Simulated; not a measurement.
# Ga3, r2SCAN: a self-consistent calculation at fixed positions

Program: an electronic-structure code (development build), plane waves with its own PAW datasets. The cell is a crystal's, with a point defect. It was generated, and needn't be a real material.

## Input

Lengths are in Å, energies in eV and positions fractional. Keys for the starting density, mixing and convergence are left out.

```yaml
crystal:
  lattice:
    - [4.187755, -0.002326, 0.000807]
    - [-0.002326, 4.182581, -0.005374]
    - [0.000807, -0.005374, 4.178681]
  atoms:
    - { symbol: Ga, position: [0.012148, 0.507253, 0.507351] }
    - { symbol: Ga, position: [0.50721, 0.900392, 0.518937] }
    - { symbol: Ga, position: [0.393608, 0.507032, 0.060676] }
kpoints:
  mp_grid: { grid: [4, 4, 4], shift: [0.5, 0.5, 0.5] }
magnetization:
  spin_polarized: false
scf:
  occupations: { method: fermi_dirac, width: 0.019 }
  lower_state_search: "off"
hamiltonian:
  pseudopotentials: { kind: paw }
  xc: r2scan
basis:
  ecutwfc: 500
```

## Result

- Free energy: -11369.8912 eV per cell, -3789.9637 eV per atom (its zero depends on the PAW datasets)
- Energy extrapolated to zero smearing: -11369.8910 eV per cell
- Valence electrons: 39
- k-points at the start of the run: 32
- Spin: not polarised

Electrons near each atom are the smooth valence density's integral over a sphere (radii in Å: Ga 1.40). The spheres may overlap, only waves up to 11 Å⁻¹ are summed, and the values aren't ionic charges.

| Atom | Electrons |
|---|---|
| Ga 1 | 11.90 |
| Ga 2 | 11.84 |
| Ga 3 | 11.88 |

Long-wave Fourier components of the smooth valence density, as its integral over the cell times exp(-iG·r), in electrons:

| h k l | d, Å | Re | Im |
|---|---|---|---|
| 1 0 0 | 4.188 | -8.23 | -6.84 |
| 0 1 0 | 4.183 | -12.5 | 7.14 |
| 0 0 1 | 4.179 | -11.2 | -2.18 |
| 1 -1 0 | 2.961 | -9.16 | 11.8 |
| 0 1 -1 | 2.960 | -6.03 | -9.08 |
| 1 0 1 | 2.958 | -8.62 | -2.90 |
| 1 1 0 | 2.958 | -9.08 | 1.41 |
| 1 0 -1 | 2.957 | -4.44 | -6.83 |
| 0 1 1 | 2.952 | -7.01 | -1.49 |
| 1 -1 1 | 2.418 | 21.0 | -3.62 |
| 1 1 -1 | 2.416 | 18.2 | 11.2 |
| 1 -1 -1 | 2.414 | 18.3 | 3.02 |
| 1 1 1 | 2.412 | 22.6 | 4.11 |
| 2 0 0 | 2.094 | 15.8 | 5.28 |

This state isn't known to be the ground state.
